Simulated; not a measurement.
# In3Rh3Ho3, PBE +U: a self-consistent calculation at fixed positions

Program: an electronic-structure code (development build), plane waves with its own PAW datasets. The cell is a known structure type with other elements put in, at an estimated volume. It was generated, and needn't be a real material.

## Input

Lengths are in Å, energies in eV and positions fractional. Keys for the starting density, mixing and convergence are left out.

```yaml
crystal:
  lattice:
    - [7.48003223, 0.0, 0.0]
    - [-3.74001611, 6.47789803, 0.0]
    - [0.0, 0.0, 3.88621174]
  atoms:
    - { symbol: In, position: [0.245, 0.0, 0.0], spin: 0.0 }
    - { symbol: In, position: [0.755, 0.755, 0.0], spin: 0.0 }
    - { symbol: In, position: [0.0, 0.245, 0.0], spin: 0.0 }
    - { symbol: Rh, position: [0.0, 0.0, 0.5], spin: 1.0 }
    - { symbol: Rh, position: [0.3333, 0.6667, 0.0], spin: 1.0 }
    - { symbol: Rh, position: [0.6667, 0.3333, 0.0], spin: 1.0 }
    - { symbol: Ho, position: [0.585, 0.0, 0.5], spin: 4.0 }
    - { symbol: Ho, position: [0.415, 0.415, 0.5], spin: 4.0 }
    - { symbol: Ho, position: [0.0, 0.585, 0.5], spin: 4.0 }
kpoints:
  mp_grid: { grid: [3, 3, 5], shift: [0.0, 0.0, 0.5] }
magnetization:
  spin_polarized: true
scf:
  occupations: { method: methfessel_paxton, width: 0.0123 }
hamiltonian:
  pseudopotentials: { kind: paw }
  xc: pbe
  hubbard:
    projectors: all-electron-ortho-atomic
    sites:
      - { species: Ho, l: f, u_eff: 6.05 }
      - { species: Rh, l: d, u_eff: 2.73 }
basis:
  ecutwfc: 420
```

## Result

- Free energy: -69959.3922 eV per cell, -7773.2658 eV per atom (its zero depends on the PAW datasets)
- Energy extrapolated to zero smearing: -69959.3921 eV per cell
- Valence electrons: 153
- k-points at the start of the run: 23 (the crystal's symmetry wasn't imposed)
- Spin: collinear
- Total spin moment of the cell: about 13.1 μB

Electrons near each atom are the smooth valence density's integral over a sphere (radii in Å: In 1.40, Rh 1.40, Ho 1.40). The spheres may overlap, only waves up to 11 Å⁻¹ are summed, and the values aren't ionic charges. The spin moments are the program's own, from other spheres that don't overlap.

| Atom | Electrons | Spin moment, μB |
|---|---|---|
| In 1 | 11.65 | 0.02 |
| In 2 | 11.65 | 0.02 |
| In 3 | 11.65 | 0.02 |
| Rh 4 | 16.55 | 0.06 |
| Rh 5 | 16.37 | -0.01 |
| Rh 6 | 16.37 | -0.01 |
| Ho 7 | 18.76 | 4.10 |
| Ho 8 | 18.76 | 4.10 |
| Ho 9 | 18.76 | 4.10 |

Long-wave Fourier components of the smooth valence density, as its integral over the cell times exp(-iG·r), in electrons:

| h k l | d, Å | Re | Im |
|---|---|---|---|
| 0 1 0 | 6.478 | -1.38 | 0.00 |
| 1 0 0 | 6.478 | -1.38 | 0.00 |
| 1 -1 0 | 6.478 | -1.40 | 0.00 |
| 0 0 1 | 3.886 | -6.28 | 0.00 |
| 1 1 0 | 3.740 | 10.6 | 11.6 |
| 1 -2 0 | 3.740 | 10.6 | 11.6 |
| 2 -1 0 | 3.740 | 10.6 | -11.6 |
| 0 1 1 | 3.333 | -4.43 | 0.00 |
| 0 1 -1 | 3.333 | -4.43 | 0.00 |
| 1 0 1 | 3.333 | -4.43 | 0.00 |
| 1 0 -1 | 3.333 | -4.43 | 0.00 |
| 1 -1 1 | 3.333 | -4.45 | 0.00 |
| 1 -1 -1 | 3.333 | -4.45 | 0.00 |
| 0 2 0 | 3.239 | 19.6 | 0.00 |

This state isn't known to be the ground state. An open f shell has many self-consistent states, and a run often ends in a higher one.
